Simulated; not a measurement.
# Li8Br4Cl4, PBE: a self-consistent calculation at fixed positions

Program: an electronic-structure code (development build), plane waves with its own PAW datasets. The cell is a known structure type with other elements put in, then strained and with its atoms displaced. It was generated, and needn't be a real material.

## Input

Lengths are in Å, energies in eV and positions fractional. Keys for the starting density, mixing and convergence are left out.

```yaml
crystal:
  lattice:
    - [6.863513, -0.057089, -0.155411]
    - [-0.066467, 7.632417, 0.017436]
    - [-0.166748, 0.016059, 7.33579]
  atoms:
    - { symbol: Li, position: [0.39235, 0.366698, 0.040129] }
    - { symbol: Li, position: [0.188075, 0.10998, 0.612257] }
    - { symbol: Li, position: [0.146413, 0.646018, 0.554265] }
    - { symbol: Li, position: [0.288795, 0.869028, 0.0764] }
    - { symbol: Li, position: [0.851738, 0.152396, 0.961852] }
    - { symbol: Li, position: [0.72136, 0.397188, 0.411303] }
    - { symbol: Li, position: [0.607007, 0.875134, 0.464069] }
    - { symbol: Li, position: [0.845275, 0.636521, 0.86798] }
    - { symbol: Br, position: [0.193175, 0.628434, 0.917501] }
    - { symbol: Br, position: [0.296322, 0.376134, 0.397403] }
    - { symbol: Br, position: [0.74229, 0.852714, 0.094716] }
    - { symbol: Br, position: [0.829231, 0.129897, 0.566343] }
    - { symbol: Cl, position: [0.222918, 0.137265, 0.922744] }
    - { symbol: Cl, position: [0.271528, 0.886676, 0.45952] }
    - { symbol: Cl, position: [0.735063, 0.379774, 0.060884] }
    - { symbol: Cl, position: [0.776248, 0.616456, 0.564038] }
kpoints:
  mp_grid: { grid: [3, 3, 3], shift: [0.0, 0.5, 0.0] }
magnetization:
  spin_polarized: false
scf:
  occupations: { method: methfessel_paxton, width: 0.0202 }
  lower_state_search: "off"
hamiltonian:
  pseudopotentials: { kind: paw }
  xc: pbe
basis:
  ecutwfc: 420
```

## Result

- Free energy: -17114.1383 eV per cell, -1069.6336 eV per atom (its zero depends on the PAW datasets)
- Energy extrapolated to zero smearing: -17114.1383 eV per cell
- Valence electrons: 80
- k-points at the start of the run: 14
- Spin: not polarised

Electrons near each atom are the smooth valence density's integral over a sphere (radii in Å: Li 1.40, Br 1.40, Cl 1.28). The spheres may overlap, only waves up to 11 Å⁻¹ are summed, and the values aren't ionic charges.

| Atom | Electrons |
|---|---|
| Li 1 | 2.82 |
| Li 2 | 3.04 |
| Li 3 | 2.85 |
| Li 4 | 2.73 |
| Li 5 | 2.90 |
| Li 6 | 3.02 |
| Li 7 | 2.70 |
| Li 8 | 2.90 |
| Br 9 | 6.18 |
| Br 10 | 6.10 |
| Br 11 | 6.10 |
| Br 12 | 6.14 |
| Cl 13 | 6.28 |
| Cl 14 | 6.31 |
| Cl 15 | 6.29 |
| Cl 16 | 6.31 |

Long-wave Fourier components of the smooth valence density, as its integral over the cell times exp(-iG·r), in electrons:

| h k l | d, Å | Re | Im |
|---|---|---|---|
| 0 1 0 | 7.632 | -1.14 | 0.20 |
| 0 0 1 | 7.330 | -0.67 | 1.13 |
| 1 0 0 | 6.857 | 4.07 | -0.24 |
| 0 1 1 | 5.297 | -2.33 | -2.00 |
| 0 1 -1 | 5.276 | -0.84 | -3.73 |
| 1 -1 0 | 5.144 | 1.00 | -5.15 |
| 1 0 -1 | 5.125 | -1.25 | -7.50 |
| 1 1 0 | 5.059 | 0.61 | -4.25 |
| 1 0 1 | 4.898 | 2.49 | 7.85 |
| 1 -1 -1 | 4.285 | -0.36 | -0.62 |
| 1 1 -1 | 4.225 | -1.63 | 4.36 |
| 1 -1 1 | 4.140 | 2.66 | -1.15 |
| 1 1 1 | 4.105 | 2.15 | 2.03 |
| 0 2 0 | 3.816 | -1.75 | -0.02 |

This state isn't known to be the ground state.
